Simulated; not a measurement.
# SrAlGeH, PBE: a self-consistent calculation at fixed positions

Program: an electronic-structure code (development build), plane waves with its own PAW datasets. The cell is a known structure type with other elements put in, then strained and with its atoms displaced. It was generated, and needn't be a real material.

## Input

Lengths are in Å, energies in eV and positions fractional. Keys for the starting density, mixing and convergence are left out.

```yaml
crystal:
  lattice:
    - [2.077451, 3.622068, 0.005445]
    - [-2.104807, 3.637862, -0.00019]
    - [0.006766, 0.003642, 5.019083]
  atoms:
    - { symbol: Sr, position: [0.004528, 0.988844, 0.991543] }
    - { symbol: Al, position: [0.693562, 0.670364, 0.522502] }
    - { symbol: Ge, position: [0.344454, 0.325416, 0.457774] }
    - { symbol: H, position: [0.648636, 0.667462, 0.881871] }
kpoints:
  mp_grid: { grid: [5, 5, 4], shift: [0.0, 0.5, 0.0] }
magnetization:
  spin_polarized: false
scf:
  occupations: { method: fermi_dirac }
  lower_state_search: "off"
hamiltonian:
  pseudopotentials: { kind: paw }
  xc: pbe
basis:
  ecutwfc: 420
```

## Result

- Free energy: -8394.4571 eV per cell, -2098.6143 eV per atom (its zero depends on the PAW datasets)
- Energy extrapolated to zero smearing: -8394.4567 eV per cell
- Valence electrons: 28
- k-points at the start of the run: 51
- Spin: not polarised

Electrons near each atom are the smooth valence density's integral over a sphere (radii in Å: Sr 1.40, Al 1.40, Ge 1.40, H 0.66). The spheres may overlap, only waves up to 11 Å⁻¹ are summed, and the values aren't ionic charges.

| Atom | Electrons |
|---|---|
| Sr 1 | 8.03 |
| Al 2 | 2.29 |
| Ge 3 | 13.21 |
| H 4 | 0.68 |

Long-wave Fourier components of the smooth valence density, as its integral over the cell times exp(-iG·r), in electrons:

| h k l | d, Å | Re | Im |
|---|---|---|---|
| 0 0 1 | 5.019 | -5.49 | -1.95 |
| 0 1 0 | 3.636 | -0.18 | -7.68 |
| 1 1 0 | 3.630 | -0.55 | 8.23 |
| 1 0 0 | 3.612 | -1.25 | -7.57 |
| 0 1 -1 | 2.947 | 11.5 | 7.55 |
| 1 1 1 | 2.943 | 11.8 | -6.90 |
| 0 1 1 | 2.942 | 5.90 | 9.76 |
| 1 1 -1 | 2.939 | 6.33 | -9.29 |
| 1 0 1 | 2.936 | 6.94 | 8.90 |
| 1 0 -1 | 2.928 | 12.0 | 6.24 |
| 0 0 2 | 2.510 | 11.2 | 5.36 |
| 1 2 0 | 2.101 | 10.5 | 0.58 |
| 1 -1 0 | 2.091 | 10.4 | -1.06 |
| 2 1 0 | 2.088 | 10.4 | -0.48 |

This state isn't known to be the ground state.
